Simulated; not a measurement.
# Ge4Zr4Se4, PBE: a self-consistent calculation at fixed positions

Program: an electronic-structure code (development build), plane waves with its own PAW datasets. The cell is disordered. It was generated, and needn't be a real material.

## Input

Lengths are in Å, energies in eV and positions fractional. Keys for the starting density, mixing and convergence are left out.

```yaml
crystal:
  lattice:
    - [5.419048, 1.162142, -0.998151]
    - [0.153297, 6.52301, -0.34009]
    - [0.213618, 0.065673, 6.736499]
  atoms:
    - { symbol: Ge, position: [0.398044, 0.976202, 0.232382] }
    - { symbol: Ge, position: [0.107017, 0.711943, 0.936341] }
    - { symbol: Ge, position: [0.148232, 0.278706, 0.914364] }
    - { symbol: Ge, position: [0.553493, 0.058512, 0.846784] }
    - { symbol: Zr, position: [0.645511, 0.649214, 0.00152] }
    - { symbol: Zr, position: [0.713649, 0.345784, 0.629552] }
    - { symbol: Zr, position: [0.913655, 0.95466, 0.274768] }
    - { symbol: Zr, position: [0.174924, 0.348587, 0.4223] }
    - { symbol: Se, position: [0.521356, 0.30016, 0.152179] }
    - { symbol: Se, position: [0.35852, 0.714912, 0.479998] }
    - { symbol: Se, position: [0.761036, 0.796581, 0.606866] }
    - { symbol: Se, position: [0.102391, 0.979986, 0.684317] }
kpoints:
  mp_grid: { grid: [4, 3, 3], shift: [0.5, 0.0, 0.0] }
magnetization:
  spin_polarized: false
scf:
  occupations: { method: fermi_dirac }
  lower_state_search: "off"
hamiltonian:
  pseudopotentials: { kind: paw }
  xc: pbe
basis:
  ecutwfc: 420
```

## Result

- Free energy: -55789.7423 eV per cell, -4649.1452 eV per atom (its zero depends on the PAW datasets)
- Energy extrapolated to zero smearing: -55789.5969 eV per cell
- Valence electrons: 168
- k-points at the start of the run: 18
- Spin: not polarised

Electrons near each atom are the smooth valence density's integral over a sphere (radii in Å: Ge 1.40, Zr 1.40, Se 1.40). The spheres may overlap, only waves up to 11 Å⁻¹ are summed, and the values aren't ionic charges.

| Atom | Electrons |
|---|---|
| Ge 1 | 13.19 |
| Ge 2 | 12.98 |
| Ge 3 | 13.07 |
| Ge 4 | 13.18 |
| Zr 5 | 9.99 |
| Zr 6 | 10.06 |
| Zr 7 | 10.05 |
| Zr 8 | 9.95 |
| Se 9 | 15.32 |
| Se 10 | 15.32 |
| Se 11 | 15.27 |
| Se 12 | 15.41 |

Long-wave Fourier components of the smooth valence density, as its integral over the cell times exp(-iG·r), in electrons:

| h k l | d, Å | Re | Im |
|---|---|---|---|
| 0 0 1 | 6.669 | 0.79 | 10.5 |
| 0 1 0 | 6.346 | 22.1 | 7.69 |
| 1 0 0 | 5.417 | -10.6 | -11.1 |
| 1 1 0 | 4.700 | -2.90 | 5.11 |
| 0 1 -1 | 4.614 | 3.88 | -19.0 |
| 0 1 1 | 4.580 | -10.3 | -10.6 |
| 1 0 -1 | 4.523 | 2.83 | -21.1 |
| 1 1 -1 | 4.092 | -19.2 | 14.0 |
| 1 0 1 | 3.945 | -12.7 | 16.1 |
| 1 -1 0 | 3.712 | 6.61 | -9.20 |
| 1 1 1 | 3.632 | -9.72 | 9.84 |
| 1 -1 -1 | 3.377 | -5.86 | -20.0 |
| 0 0 2 | 3.335 | 4.12 | -3.18 |
| 0 2 0 | 3.173 | -20.0 | 15.2 |

This state isn't known to be the ground state.
